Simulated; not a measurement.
# Nb2Si2, r2SCAN: a self-consistent calculation at fixed positions

Program: an electronic-structure code (development build), plane waves with its own PAW datasets. The cell is a known structure type with other elements put in, at an estimated volume. It was generated, and needn't be a real material.

## Input

Lengths are in Å, energies in eV and positions fractional. Keys for the starting density, mixing and convergence are left out.

```yaml
crystal:
  lattice:
    - [0.0, 3.22673175, 0.0]
    - [3.22673175, 0.0, 0.0]
    - [1.61336588, 1.61336588, -5.5183899]
  atoms:
    - { symbol: Nb, position: [0.0, 0.0, 0.0] }
    - { symbol: Nb, position: [0.75, 0.25, 0.5] }
    - { symbol: Si, position: [0.5, 0.5, 0.0] }
    - { symbol: Si, position: [0.25, 0.75, 0.5] }
kpoints:
  mp_grid: { grid: [6, 6, 3], shift: [0.0, 0.0, 0.0] }
magnetization:
  spin_polarized: false
scf:
  occupations: { method: fermi_dirac }
  lower_state_search: "off"
hamiltonian:
  pseudopotentials: { kind: paw }
  xc: r2scan
basis:
  ecutwfc: 500
```

## Result

- Free energy: -10402.7689 eV per cell, -2600.6922 eV per atom (its zero depends on the PAW datasets)
- Energy extrapolated to zero smearing: -10402.7287 eV per cell
- Valence electrons: 34
- k-points at the start of the run: 34
- Spin: not polarised

Electrons near each atom are the smooth valence density's integral over a sphere (radii in Å: Nb 1.40, Si 1.40). The spheres may overlap, only waves up to 11 Å⁻¹ are summed, and the values aren't ionic charges.

| Atom | Electrons |
|---|---|
| Nb 1 | 12.05 |
| Nb 2 | 12.05 |
| Si 3 | 4.41 |
| Si 4 | 4.41 |

Long-wave Fourier components of the smooth valence density, as its integral over the cell times exp(-iG·r), in electrons:

| h k l | d, Å | Re | Im |
|---|---|---|---|
| 0 1 0 | 3.097 | 5.86 | -5.86 |
| 0 1 1 | 3.097 | 5.85 | 5.85 |
| 1 0 0 | 3.097 | 5.86 | 5.86 |
| 1 0 1 | 3.097 | 5.85 | -5.85 |
| 0 0 2 | 2.759 | 14.5 | 0.00 |
| 0 1 2 | 2.426 | 4.69 | -4.69 |
| 0 1 -1 | 2.426 | 4.69 | 4.69 |
| 1 0 2 | 2.426 | 4.69 | 4.69 |
| 1 0 -1 | 2.426 | 4.69 | -4.69 |
| 1 1 0 | 2.108 | 8.21 | 0.00 |
| 1 1 2 | 2.108 | 8.21 | 0.00 |
| 1 -1 1 | 2.108 | 8.22 | 0.00 |
| 1 -1 -1 | 2.108 | 8.22 | 0.00 |
| 0 1 3 | 1.822 | 3.15 | 3.15 |

This state isn't known to be the ground state.
